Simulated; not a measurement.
# Cd4Mg4, a composed functional: a self-consistent calculation at fixed positions

Program: an electronic-structure code (development build), plane waves with its own PAW datasets. The cell is strained, with displaced atoms. It was generated, and needn't be a real material.

## Input

Lengths are in Å, energies in eV and positions fractional. Keys for the starting density, mixing and convergence are left out.

```yaml
crystal:
  lattice:
    - [5.095393, 3.294171, 0.008008]
    - [-5.095134, 3.293771, -0.003431]
    - [0.00603, 0.003742, 5.384067]
  atoms:
    - { symbol: Cd, position: [0.6262, 0.367244, 0.199607] }
    - { symbol: Cd, position: [0.122949, 0.866496, 0.186525] }
    - { symbol: Cd, position: [0.870888, 0.110947, 0.830539] }
    - { symbol: Cd, position: [0.372193, 0.623829, 0.835965] }
    - { symbol: Mg, position: [0.341266, 0.109387, 0.681235] }
    - { symbol: Mg, position: [0.860258, 0.638922, 0.695952] }
    - { symbol: Mg, position: [0.116029, 0.376414, 0.32156] }
    - { symbol: Mg, position: [0.614848, 0.86271, 0.302601] }
kpoints:
  mp_grid: { grid: [3, 3, 4], shift: [0.0, 0.5, 0.0] }
magnetization:
  spin_polarized: false
scf:
  occupations: { method: fermi_dirac }
  lower_state_search: "off"
hamiltonian:
  pseudopotentials: { kind: paw }
  xc: { exchange: { rpw86: 0.15, slater: 0.85 }, correlation: pbe }
basis:
  ecutwfc: 420
```

## Result

- Free energy: -39980.9709 eV per cell, -4997.6214 eV per atom (its zero depends on the PAW datasets)
- Energy extrapolated to zero smearing: -39980.9209 eV per cell
- Valence electrons: 120
- k-points at the start of the run: 19
- Spin: not polarised

Electrons near each atom are the smooth valence density's integral over a sphere (radii in Å: Cd 1.40, Mg 1.40). The spheres may overlap, only waves up to 11 Å⁻¹ are summed, and the values aren't ionic charges.

| Atom | Electrons |
|---|---|
| Cd 1 | 18.72 |
| Cd 2 | 18.74 |
| Cd 3 | 18.73 |
| Cd 4 | 18.73 |
| Mg 5 | 8.82 |
| Mg 6 | 8.83 |
| Mg 7 | 8.83 |
| Mg 8 | 8.84 |

Long-wave Fourier components of the smooth valence density, as its integral over the cell times exp(-iG·r), in electrons:

| h k l | d, Å | Re | Im |
|---|---|---|---|
| 1 0 0 | 5.533 | 0.95 | -0.31 |
| 0 1 0 | 5.532 | 1.48 | 2.77 |
| 0 0 1 | 5.384 | 16.5 | -2.40 |
| 1 -1 0 | 5.095 | 1.31 | 0.18 |
| 1 0 1 | 3.863 | 0.79 | 1.67 |
| 0 1 -1 | 3.858 | 2.16 | -0.04 |
| 0 1 1 | 3.858 | -0.60 | 4.46 |
| 1 0 -1 | 3.854 | -0.71 | -1.10 |
| 1 -1 1 | 3.705 | -27.2 | 9.00 |
| 1 -1 -1 | 3.697 | 25.6 | -0.10 |
| 1 1 0 | 3.294 | 28.0 | -0.15 |
| 2 -1 0 | 3.019 | 0.39 | 0.24 |
| 1 -2 0 | 3.019 | 1.41 | -1.02 |
| 1 1 1 | 2.812 | 32.3 | 1.07 |

This state isn't known to be the ground state.
